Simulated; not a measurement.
# Sr2Cu6P5, PBE: a self-consistent calculation at fixed positions

Program: an electronic-structure code (development build), plane waves with its own PAW datasets. The cell is strained, with displaced atoms. It was generated, and needn't be a real material.

## Input

Lengths are in Å, energies in eV and positions fractional. Keys for the starting density, mixing and convergence are left out.

```yaml
crystal:
  lattice:
    - [0.014022, 4.231891, -0.031862]
    - [4.228227, 0.014022, -0.009038]
    - [2.148187, 2.21836, -12.665819]
  atoms:
    - { symbol: Sr, position: [0.358841, 0.356193, 0.300377] }
    - { symbol: Sr, position: [0.648359, 0.644113, 0.708095] }
    - { symbol: Cu, position: [0.065202, 0.548098, 0.894782] }
    - { symbol: Cu, position: [0.5513, 0.011979, 0.89816] }
    - { symbol: Cu, position: [0.960612, 0.439228, 0.107925] }
    - { symbol: Cu, position: [0.457999, 0.946565, 0.099936] }
    - { symbol: Cu, position: [0.739434, 0.255299, 0.501045] }
    - { symbol: Cu, position: [0.258321, 0.744405, 0.504554] }
    - { symbol: P, position: [0.523344, 0.492455, 0.003711] }
    - { symbol: P, position: [0.081545, 0.105924, 0.787236] }
    - { symbol: P, position: [0.89647, 0.870114, 0.212774] }
    - { symbol: P, position: [0.195159, 0.187799, 0.603997] }
    - { symbol: P, position: [0.811167, 0.818794, 0.401761] }
kpoints:
  mp_grid: { grid: [4, 4, 2], shift: [0.5, 0.5, 0.5] }
magnetization:
  spin_polarized: false
scf:
  occupations: { method: fermi_dirac }
  lower_state_search: "off"
hamiltonian:
  pseudopotentials: { kind: paw }
  xc: pbe
basis:
  ecutwfc: 420
```

## Result

- Free energy: -50623.5100 eV per cell, -3894.1162 eV per atom (its zero depends on the PAW datasets)
- Energy extrapolated to zero smearing: -50623.4666 eV per cell
- Valence electrons: 159
- k-points at the start of the run: 16
- Spin: not polarised

Electrons near each atom are the smooth valence density's integral over a sphere (radii in Å: Sr 1.40, Cu 1.40, P 1.39). The spheres may overlap, only waves up to 11 Å⁻¹ are summed, and the values aren't ionic charges.

| Atom | Electrons |
|---|---|
| Sr 1 | 8.07 |
| Sr 2 | 8.08 |
| Cu 3 | 18.52 |
| Cu 4 | 18.56 |
| Cu 5 | 18.54 |
| Cu 6 | 18.56 |
| Cu 7 | 18.59 |
| Cu 8 | 18.58 |
| P 9 | 4.69 |
| P 10 | 4.63 |
| P 11 | 4.59 |
| P 12 | 4.67 |
| P 13 | 4.63 |

Long-wave Fourier components of the smooth valence density, as its integral over the cell times exp(-iG·r), in electrons:

| h k l | d, Å | Re | Im |
|---|---|---|---|
| 0 0 1 | 12.644 | 16.0 | 0.76 |
| 0 0 2 | 6.322 | 39.9 | -0.81 |
| 0 0 3 | 4.215 | -46.6 | 0.80 |
| 1 0 1 | 4.184 | -2.24 | -0.96 |
| 0 1 1 | 4.173 | -4.82 | 3.52 |
| 0 1 0 | 4.167 | -4.26 | 3.10 |
| 1 0 0 | 4.163 | -6.07 | -0.68 |
| 1 0 2 | 3.805 | -1.95 | -1.57 |
| 0 1 2 | 3.786 | 0.30 | 1.29 |
| 0 1 -1 | 3.773 | 6.83 | 1.76 |
| 1 0 -1 | 3.759 | 1.74 | -0.29 |
| 1 0 3 | 3.270 | -0.81 | 0.03 |
| 0 1 3 | 3.251 | -2.48 | -1.14 |
| 0 1 -2 | 3.237 | 3.54 | 0.08 |

This state isn't known to be the ground state.
